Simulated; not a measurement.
# NiTiSb, PBE: a self-consistent calculation at fixed positions

Program: an electronic-structure code (development build), plane waves with its own PAW datasets. The cell matches entry 1539550 of the Crystallography Open Database, at 1.048 times its volume per atom.

## Input

Lengths are in Å, energies in eV and positions fractional. Keys for the starting density, mixing and convergence are left out.

```yaml
crystal:
  lattice:
    - [0.0, 2.984998, 2.984998]
    - [2.984998, 0.0, 2.984998]
    - [2.984998, 2.984998, 0.0]
  atoms:
    - { symbol: Ni, position: [0.0, 0.0, 0.0] }
    - { symbol: Ti, position: [0.25, 0.25, 0.25] }
    - { symbol: Sb, position: [0.75, 0.75, 0.75] }
kpoints:
  mp_grid: { grid: [5, 5, 5], shift: [0.0, 0.0, 0.0] }
magnetization:
  spin_polarized: false
scf:
  occupations: { method: fermi_dirac }
  lower_state_search: "off"
hamiltonian:
  pseudopotentials: { kind: paw }
  xc: pbe
basis:
  ecutwfc: 420
```

## Result

- Free energy: -14825.4118 eV per cell, -4941.8039 eV per atom (its zero depends on the PAW datasets)
- Energy extrapolated to zero smearing: -14825.3587 eV per cell
- Valence electrons: 45
- k-points at the start of the run: 10
- Spin: not polarised

Electrons near each atom are the smooth valence density's integral over a sphere (radii in Å: Ni 1.38, Ti 1.40, Sb 1.40). The spheres may overlap, only waves up to 11 Å⁻¹ are summed, and the values aren't ionic charges.

| Atom | Electrons |
|---|---|
| Ni 1 | 18.08 |
| Ti 2 | 10.90 |
| Sb 3 | 13.38 |

Long-wave Fourier components of the smooth valence density, as its integral over the cell times exp(-iG·r), in electrons:

| h k l | d, Å | Re | Im |
|---|---|---|---|
| 0 0 1 | 3.447 | 14.5 | 1.82 |
| 0 1 0 | 3.447 | 14.5 | 1.82 |
| 1 0 0 | 3.447 | 14.5 | 1.82 |
| 1 1 1 | 3.447 | 14.5 | -1.82 |
| 0 1 1 | 2.985 | -2.45 | 0.00 |
| 1 0 1 | 2.985 | -2.45 | 0.00 |
| 1 1 0 | 2.985 | -2.45 | 0.00 |
| 0 1 -1 | 2.111 | 22.3 | 0.00 |
| 1 0 -1 | 2.111 | 22.3 | 0.00 |
| 1 1 2 | 2.111 | 22.3 | 0.00 |
| 1 2 1 | 2.111 | 22.3 | 0.00 |
| 1 -1 0 | 2.111 | 22.3 | 0.00 |
| 2 1 1 | 2.111 | 22.3 | 0.00 |
| 0 1 2 | 1.800 | 9.43 | -0.92 |

This state isn't known to be the ground state.
